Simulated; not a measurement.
# TlCrS2, a composed functional: a self-consistent calculation at fixed positions

Program: an electronic-structure code (development build), plane waves with its own PAW datasets. The cell is a known structure type with other elements put in, at an estimated volume. It was generated, and needn't be a real material.

## Input

Lengths are in Å, energies in eV and positions fractional. Keys for the starting density, mixing and convergence are left out.

```yaml
crystal:
  lattice:
    - [3.736346, 0.0, 0.0]
    - [-1.868173, 3.235772, 0.0]
    - [-1.868173, 1.078591, 6.795336]
  atoms:
    - { symbol: Tl, position: [0.0, 0.0, 0.0] }
    - { symbol: Cr, position: [0.5, 0.5, 0.5] }
    - { symbol: S, position: [0.2343, 0.7657, 0.7029] }
    - { symbol: S, position: [0.7657, 0.2343, 0.2971] }
kpoints:
  mp_grid: { grid: [6, 6, 3], shift: [0.5, 0.5, 0.5] }
magnetization:
  spin_polarized: false
scf:
  occupations: { method: fermi_dirac, width: 0.0613 }
  lower_state_search: "off"
hamiltonian:
  pseudopotentials: { kind: paw }
  xc:
    exchange: { pbe: { weight: 1.0, kappa: 0.993, mu: 0.1881 } }
    correlation: pbe
basis:
  ecutwfc: 420
```

## Result

- Free energy: -16558.3362 eV per cell, -4139.5841 eV per atom (its zero depends on the PAW datasets)
- Energy extrapolated to zero smearing: -16558.2837 eV per cell
- Valence electrons: 39
- k-points at the start of the run: 33
- Spin: not polarised

Electrons near each atom are the smooth valence density's integral over a sphere (radii in Å: Tl 1.40, Cr 1.40, S 1.32). The spheres may overlap, only waves up to 11 Å⁻¹ are summed, and the values aren't ionic charges.

| Atom | Electrons |
|---|---|
| Tl 1 | 11.22 |
| Cr 2 | 13.02 |
| S 3 | 5.27 |
| S 4 | 5.27 |

Long-wave Fourier components of the smooth valence density, as its integral over the cell times exp(-iG·r), in electrons:

| h k l | d, Å | Re | Im |
|---|---|---|---|
| 0 0 1 | 6.795 | -4.50 | 0.00 |
| 0 0 2 | 3.398 | 12.5 | 0.00 |
| 1 0 0 | 3.196 | -1.75 | 0.00 |
| 0 1 0 | 3.196 | -1.75 | 0.00 |
| 1 -1 -1 | 3.196 | -1.75 | 0.00 |
| 0 1 1 | 3.084 | 11.2 | 0.00 |
| 1 0 -1 | 3.084 | 11.2 | 0.00 |
| 1 -1 0 | 3.084 | 11.2 | 0.00 |
| 0 1 -1 | 2.732 | 18.9 | 0.00 |
| 1 0 1 | 2.732 | 18.9 | 0.00 |
| 1 -1 -2 | 2.732 | 18.9 | 0.00 |
| 0 1 2 | 2.535 | -0.87 | 0.00 |
| 1 0 -2 | 2.535 | -0.87 | 0.00 |
| 1 -1 1 | 2.535 | -0.87 | 0.00 |

This state isn't known to be the ground state.
